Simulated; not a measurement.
# SrInBiAg2, r2SCAN: a self-consistent calculation at fixed positions

Program: an electronic-structure code (development build), plane waves with its own PAW datasets. The cell is a crystal's, with a point defect. It was generated, and needn't be a real material.

## Input

Lengths are in Å, energies in eV and positions fractional. Keys for the starting density, mixing and convergence are left out.

```yaml
crystal:
  lattice:
    - [-0.008199, 4.786328, 0.018158]
    - [4.789141, -0.008199, -0.035147]
    - [2.434612, 2.36626, -6.008255]
  atoms:
    - { symbol: Sr, position: [0.934922, 0.979559, 0.026477] }
    - { symbol: In, position: [0.380396, 0.42794, 0.247908] }
    - { symbol: Bi, position: [0.607315, 0.6372, 0.758048] }
    - { symbol: Ag, position: [0.751496, 0.207037, 0.488414] }
    - { symbol: Ag, position: [0.237868, 0.731887, 0.500179] }
kpoints:
  mp_grid: { grid: [4, 4, 3], shift: [0.0, 0.0, 0.0] }
magnetization:
  spin_polarized: false
scf:
  occupations: { method: cold, width: 0.1089 }
  lower_state_search: "off"
hamiltonian:
  pseudopotentials: { kind: paw }
  xc: r2scan
basis:
  ecutwfc: 500
```

## Result

- Free energy: -36787.1592 eV per cell, -7357.4318 eV per atom (its zero depends on the PAW datasets)
- Energy extrapolated to zero smearing: -36787.1592 eV per cell
- Valence electrons: 76
- k-points at the start of the run: 26
- Spin: not polarised

Electrons near each atom are the smooth valence density's integral over a sphere (radii in Å: Sr 1.40, In 1.40, Bi 1.40, Ag 1.40). The spheres may overlap, only waves up to 11 Å⁻¹ are summed, and the values aren't ionic charges.

| Atom | Electrons |
|---|---|
| Sr 1 | 7.96 |
| In 2 | 11.55 |
| Bi 3 | 12.99 |
| Ag 4 | 18.10 |
| Ag 5 | 18.10 |

Long-wave Fourier components of the smooth valence density, as its integral over the cell times exp(-iG·r), in electrons:

| h k l | d, Å | Re | Im |
|---|---|---|---|
| 0 0 1 | 5.999 | -25.5 | -1.15 |
| 0 1 1 | 4.470 | -10.1 | 1.08 |
| 1 0 0 | 4.457 | -8.47 | 2.77 |
| 1 0 1 | 4.434 | -7.94 | 0.51 |
| 0 1 0 | 4.425 | -7.14 | 5.28 |
| 1 -1 0 | 3.391 | -5.18 | 9.88 |
| 1 1 1 | 3.380 | -4.85 | -8.22 |
| 0 1 2 | 3.092 | 19.9 | -3.09 |
| 1 0 -1 | 3.080 | 11.8 | 3.52 |
| 1 0 2 | 3.058 | 15.1 | -0.03 |
| 0 1 -1 | 3.048 | 12.5 | -0.16 |
| 0 0 2 | 3.000 | 14.0 | 0.97 |
| 1 -1 -1 | 2.972 | 28.1 | -3.32 |
| 1 1 2 | 2.951 | 26.1 | 8.96 |

This state isn't known to be the ground state.
